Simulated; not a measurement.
# Ru2Y2O4, PBEsol with spin-orbit coupling: a self-consistent calculation at fixed positions

Program: an electronic-structure code (development build), plane waves with its own PAW datasets. The cell is a known structure type with other elements put in, at an estimated volume. It was generated, and needn't be a real material.

## Input

Lengths are in Å, energies in eV and positions fractional. Keys for the starting density, mixing and convergence are left out.

```yaml
crystal:
  lattice:
    - [1.574913, 0.90928, 5.737007]
    - [-1.574913, 2.727829, 0.0]
    - [1.574913, 4.546378, -5.737007]
  atoms:
    - { symbol: Ru, position: [0.0, 0.5, 0.5], spin: 2, spin_axis: [0.26169, 0.15108, 0.95325] }
    - { symbol: Ru, position: [0.5, 0.5, 0.0], spin: 2, spin_axis: [0.26169, 0.15108, 0.95325] }
    - { symbol: "Y", position: [0.0, 0.0, 0.0] }
    - { symbol: "Y", position: [0.5, 0.0, 0.5] }
    - { symbol: O, position: [0.47, 0.235, 0.765] }
    - { symbol: O, position: [0.97, 0.235, 0.265] }
    - { symbol: O, position: [0.03, 0.765, 0.735] }
    - { symbol: O, position: [0.53, 0.765, 0.235] }
kpoints:
  mp_grid: { grid: [4, 7, 4], shift: [0.0, 0.5, 0.5] }
magnetization:
  noncollinear: true
  spin_orbit: true
scf:
  occupations: { method: cold, width: 0.0377 }
hamiltonian:
  pseudopotentials: { kind: paw_fr }
  xc: pbesol
basis:
  ecutwfc: 420
```

## Result

- Free energy: -21470.6288 eV per cell, -2683.8286 eV per atom (its zero depends on the PAW datasets)
- Energy extrapolated to zero smearing: -21470.6287 eV per cell
- Valence electrons: 78
- k-points at the start of the run: 56
- Spin: spinor wavefunctions
- Total spin moment of the cell: about (0.0, 0.0, 0.1) μB

Electrons near each atom are the smooth valence density's integral over a sphere (radii in Å: Ru 1.40, Y 1.40, O 0.95). The spheres may overlap, only waves up to 11 Å⁻¹ are summed, and the values aren't ionic charges. The spin moments are the program's own, under a smooth weight round each atom that overlaps its neighbours', so an atom can show some of a neighbour's spin and they needn't add up to the total.

| Atom | Electrons | Spin moment (x, y, z), μB |
|---|---|---|
| Ru 1 | 15.20 | 0.00, 0.00, 0.00 |
| Ru 2 | 15.20 | 0.00, 0.00, 0.00 |
| Y 3 | 9.10 | 0.01, 0.00, 0.02 |
| Y 4 | 9.10 | 0.01, 0.00, 0.02 |
| O 5 | 5.65 | 0.00, 0.00, 0.01 |
| O 6 | 5.65 | 0.00, 0.00, 0.01 |
| O 7 | 5.65 | 0.00, 0.00, 0.01 |
| O 8 | 5.65 | 0.00, 0.00, 0.01 |

Long-wave Fourier components of the smooth valence density, as its integral over the cell times exp(-iG·r), in electrons:

| h k l | d, Å | Re | Im |
|---|---|---|---|
| 1 0 -1 | 5.737 | -16.3 | 0.00 |
| 2 0 -2 | 2.869 | 14.1 | 0.00 |
| 1 0 1 | 2.694 | -6.74 | 0.00 |
| 0 1 0 | 2.694 | -6.72 | 0.00 |
| 0 1 2 | 2.694 | -6.73 | 0.00 |
| 1 1 1 | 2.600 | 9.87 | 0.00 |
| 1 -1 -1 | 2.600 | 9.87 | 0.00 |
| 0 0 2 | 2.600 | 9.87 | 0.00 |
| 2 0 0 | 2.304 | 34.8 | 0.00 |
| 1 1 -1 | 2.304 | 34.8 | 0.00 |
| 1 -1 -3 | 2.304 | 34.8 | 0.00 |
| 2 1 0 | 2.138 | -0.76 | 0.00 |
| 2 -1 -2 | 2.138 | -0.75 | 0.00 |
| 1 0 -3 | 2.138 | -0.76 | 0.00 |

This state isn't known to be the ground state.
